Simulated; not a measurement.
# TiN2Cl2, PBE +U with spin-orbit coupling: a self-consistent calculation at fixed positions

Program: an electronic-structure code (development build), plane waves with its own PAW datasets. The cell is a known structure type with other elements put in, at an estimated volume. It was generated, and needn't be a real material.

## Input

Lengths are in Å, energies in eV and positions fractional. Keys for the starting density, mixing and convergence are left out.

```yaml
crystal:
  lattice:
    - [-3.811029, 0.0, 0.0]
    - [0.0, -3.98919, 3.935886]
    - [0.0, 3.98919, 3.935886]
  atoms:
    - { symbol: Ti, position: [0.0, 0.0, 0.0], spin: 1, spin_axis: [-0.92249, -0.13489, 0.36169] }
    - { symbol: "N", position: [0.0, 0.75, 0.25] }
    - { symbol: "N", position: [0.0, 0.25, 0.75] }
    - { symbol: Cl, position: [0.5, 0.226, 0.226] }
    - { symbol: Cl, position: [0.5, 0.774, 0.774] }
kpoints:
  mp_grid: { grid: [5, 3, 3], shift: [0.0, 0.0, 0.0] }
magnetization:
  noncollinear: true
  spin_orbit: true
scf:
  occupations: { method: fermi_dirac, width: 0.0605 }
hamiltonian:
  pseudopotentials: { kind: paw_fr }
  xc: pbe
  hubbard:
    projectors: all-electron-ortho-atomic
    sites: [{ species: Ti, l: d, u_eff: 1.54 }]
basis:
  ecutwfc: 420
```

## Result

- Free energy: -5422.0650 eV per cell, -1084.4130 eV per atom (its zero depends on the PAW datasets)
- Energy extrapolated to zero smearing: -5422.0592 eV per cell
- Valence electrons: 36
- k-points at the start of the run: 23
- Spin: spinor wavefunctions
- Total spin moment of the cell: about (-0.1, -4.0, -0.2) μB

Electrons near each atom are the smooth valence density's integral over a sphere (radii in Å: Ti 1.40, N 1.02, Cl 1.28). The spheres may overlap, only waves up to 11 Å⁻¹ are summed, and the values aren't ionic charges. The spin moments are the program's own, under a smooth weight round each atom that overlaps its neighbours', so an atom can show some of a neighbour's spin and they needn't add up to the total.

| Atom | Electrons | Spin moment (x, y, z), μB |
|---|---|---|
| Ti 1 | 10.90 | 0.01, 0.25, 0.01 |
| N 2 | 4.29 | -0.06, -1.69, -0.09 |
| N 3 | 4.29 | -0.06, -1.69, -0.09 |
| Cl 4 | 6.14 | 0.00, -0.13, -0.01 |
| Cl 5 | 6.14 | 0.00, -0.13, -0.01 |

Eigenvalues of the Hubbard occupation matrices (spin and orbital together):

- Ti 1 3d: 0.06 0.06 0.16 0.17 0.18 0.21 0.23 0.30 0.44 0.59

Long-wave Fourier components of the smooth valence density, as its integral over the cell times exp(-iG·r), in electrons:

| h k l | d, Å | Re | Im |
|---|---|---|---|
| 0 0 1 | 5.604 | 11.6 | 0.00 |
| 0 1 0 | 5.604 | 11.6 | 0.00 |
| 0 1 -1 | 3.989 | 10.1 | 0.00 |
| 0 1 1 | 3.936 | 7.43 | 0.00 |
| 1 0 0 | 3.811 | 6.86 | 0.00 |
| 1 0 1 | 3.151 | 6.30 | 0.00 |
| 1 0 -1 | 3.151 | 6.27 | 0.00 |
| 1 1 0 | 3.151 | 6.30 | 0.00 |
| 1 -1 0 | 3.151 | 6.27 | 0.00 |
| 0 0 2 | 2.802 | -5.19 | 0.00 |
| 0 2 0 | 2.802 | -5.19 | 0.00 |
| 1 1 -1 | 2.756 | -5.40 | 0.00 |
| 1 -1 1 | 2.756 | -5.40 | 0.00 |
| 1 1 1 | 2.738 | 18.6 | 0.00 |

This state isn't known to be the ground state.
